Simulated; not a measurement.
# Rh6CaAs4, r2SCAN: a self-consistent calculation at fixed positions

Program: an electronic-structure code (development build), plane waves with its own PAW datasets. The cell is strained, with displaced atoms. It was generated, and needn't be a real material.

## Input

Lengths are in Å, energies in eV and positions fractional. Keys for the starting density, mixing and convergence are left out.

```yaml
crystal:
  lattice:
    - [7.28842, -0.000616, -0.002186]
    - [-3.644743, 6.30963, -0.003289]
    - [-0.00114, -0.002639, 3.803033]
  atoms:
    - { symbol: Rh, position: [0.533063, 0.464599, 0.995372] }
    - { symbol: Rh, position: [0.917621, 0.458852, 0.986952] }
    - { symbol: Rh, position: [0.542696, 0.076401, 0.001983] }
    - { symbol: Ca, position: [0.005853, 0.995028, 0.996545] }
    - { symbol: As, position: [0.805367, 0.188248, 0.490195] }
    - { symbol: As, position: [0.369292, 0.188253, 0.493397] }
    - { symbol: As, position: [0.800979, 0.615965, 0.507106] }
    - { symbol: As, position: [0.329057, 0.667242, 0.010477] }
    - { symbol: Rh, position: [0.191507, 0.792902, 0.502013] }
    - { symbol: Rh, position: [0.599681, 0.808428, 0.499258] }
    - { symbol: Rh, position: [0.199397, 0.4026, 0.509562] }
kpoints:
  mp_grid: { grid: [3, 3, 5], shift: [0.0, 0.0, 0.5] }
magnetization:
  spin_polarized: false
scf:
  occupations: { method: fermi_dirac }
  lower_state_search: "off"
hamiltonian:
  pseudopotentials: { kind: paw }
  xc: r2scan
basis:
  ecutwfc: 500
```

## Result

- Free energy: -59779.3138 eV per cell, -5434.4831 eV per atom (its zero depends on the PAW datasets)
- Energy extrapolated to zero smearing: -59779.2218 eV per cell
- Valence electrons: 172
- k-points at the start of the run: 23
- Spin: not polarised

Electrons near each atom are the smooth valence density's integral over a sphere (radii in Å: Rh 1.40, Ca 1.40, As 1.40). The spheres may overlap, only waves up to 11 Å⁻¹ are summed, and the values aren't ionic charges.

| Atom | Electrons |
|---|---|
| Rh 1 | 16.40 |
| Rh 2 | 16.41 |
| Rh 3 | 16.40 |
| Ca 4 | 8.50 |
| As 5 | 14.46 |
| As 6 | 14.39 |
| As 7 | 14.42 |
| As 8 | 14.55 |
| Rh 9 | 16.45 |
| Rh 10 | 16.46 |
| Rh 11 | 16.46 |

Long-wave Fourier components of the smooth valence density, as its integral over the cell times exp(-iG·r), in electrons:

| h k l | d, Å | Re | Im |
|---|---|---|---|
| 1 -1 0 | 6.312 | -17.3 | 2.08 |
| 1 0 0 | 6.311 | -16.7 | -1.57 |
| 0 1 0 | 6.309 | -17.1 | 1.81 |
| 0 0 1 | 3.803 | -16.3 | 0.83 |
| 2 -1 0 | 3.644 | -5.84 | -3.73 |
| 1 -2 0 | 3.643 | -5.60 | 1.07 |
| 1 1 0 | 3.643 | -4.84 | 0.85 |
| 0 1 -1 | 3.259 | -9.15 | -1.89 |
| 1 0 -1 | 3.259 | -9.17 | 2.61 |
| 1 -1 1 | 3.258 | -8.44 | -4.00 |
| 1 -1 -1 | 3.257 | -10.2 | -5.17 |
| 1 0 1 | 3.256 | -10.0 | 5.86 |
| 0 1 1 | 3.255 | -9.47 | -6.29 |
| 2 -2 0 | 3.156 | -0.23 | -11.6 |

This state isn't known to be the ground state.
